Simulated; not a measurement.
# Re2Ru2Si2, PBE: a self-consistent calculation at fixed positions

Program: an electronic-structure code (development build), plane waves with its own PAW datasets. The cell is a known structure type with other elements put in, then strained and with its atoms displaced. It was generated, and needn't be a real material.

## Input

Lengths are in Å, energies in eV and positions fractional. Keys for the starting density, mixing and convergence are left out.

```yaml
crystal:
  lattice:
    - [3.051129, -0.030812, -0.114153]
    - [-0.030812, 2.952573, 0.056966]
    - [-0.28783, 0.143638, 7.744976]
  atoms:
    - { symbol: Re, position: [0.691444, 0.707544, 0.723062] }
    - { symbol: Re, position: [0.215107, 0.20855, 0.264426] }
    - { symbol: Ru, position: [0.250256, 0.245718, 0.917074] }
    - { symbol: Ru, position: [0.753605, 0.717668, 0.069361] }
    - { symbol: Si, position: [0.787252, 0.752852, 0.447905] }
    - { symbol: Si, position: [0.204735, 0.210573, 0.548438] }
kpoints:
  mp_grid: { grid: [6, 6, 3], shift: [0.5, 0.0, 0.5] }
magnetization:
  spin_polarized: false
scf:
  occupations: { method: fermi_dirac }
  lower_state_search: "off"
hamiltonian:
  pseudopotentials: { kind: paw }
  xc: pbe
basis:
  ecutwfc: 420
```

## Result

- Free energy: -34759.1513 eV per cell, -5793.1919 eV per atom (its zero depends on the PAW datasets)
- Energy extrapolated to zero smearing: -34759.0722 eV per cell
- Valence electrons: 70
- k-points at the start of the run: 54
- Spin: not polarised

Electrons near each atom are the smooth valence density's integral over a sphere (radii in Å: Re 1.40, Ru 1.40, Si 1.40). The spheres may overlap, only waves up to 11 Å⁻¹ are summed, and the values aren't ionic charges.

| Atom | Electrons |
|---|---|
| Re 1 | 14.49 |
| Re 2 | 14.42 |
| Ru 3 | 16.08 |
| Ru 4 | 16.08 |
| Si 5 | 5.18 |
| Si 6 | 5.21 |

Long-wave Fourier components of the smooth valence density, as its integral over the cell times exp(-iG·r), in electrons:

| h k l | d, Å | Re | Im |
|---|---|---|---|
| 0 0 1 | 7.725 | 16.2 | 0.90 |
| 0 0 2 | 3.862 | -3.33 | -0.35 |
| 1 0 0 | 3.044 | -0.34 | -0.35 |
| 0 1 0 | 2.951 | -1.40 | -0.17 |
| 1 0 -1 | 2.907 | 5.88 | 4.53 |
| 0 1 1 | 2.791 | -7.39 | -3.43 |
| 1 0 1 | 2.764 | -5.54 | -4.61 |
| 0 1 -1 | 2.723 | 4.13 | 2.53 |
| 0 0 3 | 2.575 | 6.69 | 0.91 |
| 1 0 -2 | 2.482 | -14.3 | 0.66 |
| 0 1 2 | 2.387 | 14.0 | 3.35 |
| 1 0 2 | 2.309 | 15.3 | 2.32 |
| 0 1 -2 | 2.304 | -14.9 | -0.92 |
| 1 -1 0 | 2.139 | 23.5 | -1.35 |

This state isn't known to be the ground state.
